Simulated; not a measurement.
# PrO6C3H3, PBE: a self-consistent calculation at fixed positions

Program: an electronic-structure code (development build), plane waves with its own PAW datasets. The cell is strained, with displaced atoms. It was generated, and needn't be a real material.

## Input

Lengths are in Å, energies in eV and positions fractional. Keys for the starting density, mixing and convergence are left out.

```yaml
crystal:
  lattice:
    - [5.327529, 3.080769, 1.352162]
    - [-5.357696, 3.111175, 1.401463]
    - [0.011249, -6.187391, 1.366561]
  atoms:
    - { symbol: Pr, position: [0.475462, 0.476324, 0.455631] }
    - { symbol: O, position: [0.335779, 0.348248, 0.735132] }
    - { symbol: O, position: [0.769706, 0.354959, 0.342809] }
    - { symbol: O, position: [0.363692, 0.775131, 0.376431] }
    - { symbol: O, position: [0.062861, 0.058043, 0.816987] }
    - { symbol: O, position: [0.791907, 0.047641, 0.044221] }
    - { symbol: O, position: [0.054166, 0.810637, 0.052194] }
    - { symbol: C, position: [0.094441, 0.108376, 0.660777] }
    - { symbol: C, position: [0.648697, 0.089344, 0.061749] }
    - { symbol: C, position: [0.116934, 0.684604, 0.127573] }
    - { symbol: H, position: [0.871403, 0.887154, 0.367684] }
    - { symbol: H, position: [0.338401, 0.844509, 0.837378] }
    - { symbol: H, position: [0.849529, 0.312161, 0.846828] }
kpoints:
  mp_grid: { grid: [5, 5, 5], shift: [0.0, 0.0, 0.5] }
magnetization:
  spin_polarized: false
scf:
  occupations: { method: fermi_dirac }
  lower_state_search: "off"
hamiltonian:
  pseudopotentials: { kind: paw }
  xc: pbe
basis:
  ecutwfc: 420
```

## Result

- Free energy: -11138.8982 eV per cell, -856.8383 eV per atom (its zero depends on the PAW datasets)
- Energy extrapolated to zero smearing: -11138.6331 eV per cell
- Valence electrons: 64
- k-points at the start of the run: 63
- Spin: not polarised

Electrons near each atom are the smooth valence density's integral over a sphere (radii in Å: Pr 1.40, O 0.95, C 1.06, H 0.66). The spheres may overlap, only waves up to 11 Å⁻¹ are summed, and the values aren't ionic charges.

| Atom | Electrons |
|---|---|
| Pr 1 | 10.27 |
| O 2 | 5.90 |
| O 3 | 5.87 |
| O 4 | 5.95 |
| O 5 | 6.04 |
| O 6 | 6.31 |
| O 7 | 6.04 |
| C 8 | 5.60 |
| C 9 | 6.22 |
| C 10 | 5.55 |
| H 11 | 0.88 |
| H 12 | 0.80 |
| H 13 | 0.64 |

Long-wave Fourier components of the smooth valence density, as its integral over the cell times exp(-iG·r), in electrons:

| h k l | d, Å | Re | Im |
|---|---|---|---|
| 0 1 -1 | 5.369 | 8.72 | -2.02 |
| 1 -1 0 | 5.342 | 7.42 | 0.75 |
| 1 0 -1 | 5.342 | 7.63 | 0.59 |
| 0 1 0 | 3.779 | 2.71 | -3.06 |
| 0 0 1 | 3.763 | 0.89 | -3.02 |
| 1 0 0 | 3.753 | 1.29 | -3.45 |
| 1 -2 1 | 3.095 | -7.29 | 1.20 |
| 1 1 -2 | 3.094 | -7.99 | 1.32 |
| 1 -1 -1 | 3.085 | -3.65 | -15.7 |
| 1 1 -1 | 3.085 | -4.10 | 17.2 |
| 2 -1 -1 | 3.079 | -7.18 | -5.19 |
| 1 -1 1 | 3.067 | -6.09 | 14.7 |
| 0 2 -2 | 2.684 | 12.9 | -2.91 |
| 0 2 -1 | 2.684 | -2.74 | -11.0 |

This state isn't known to be the ground state.
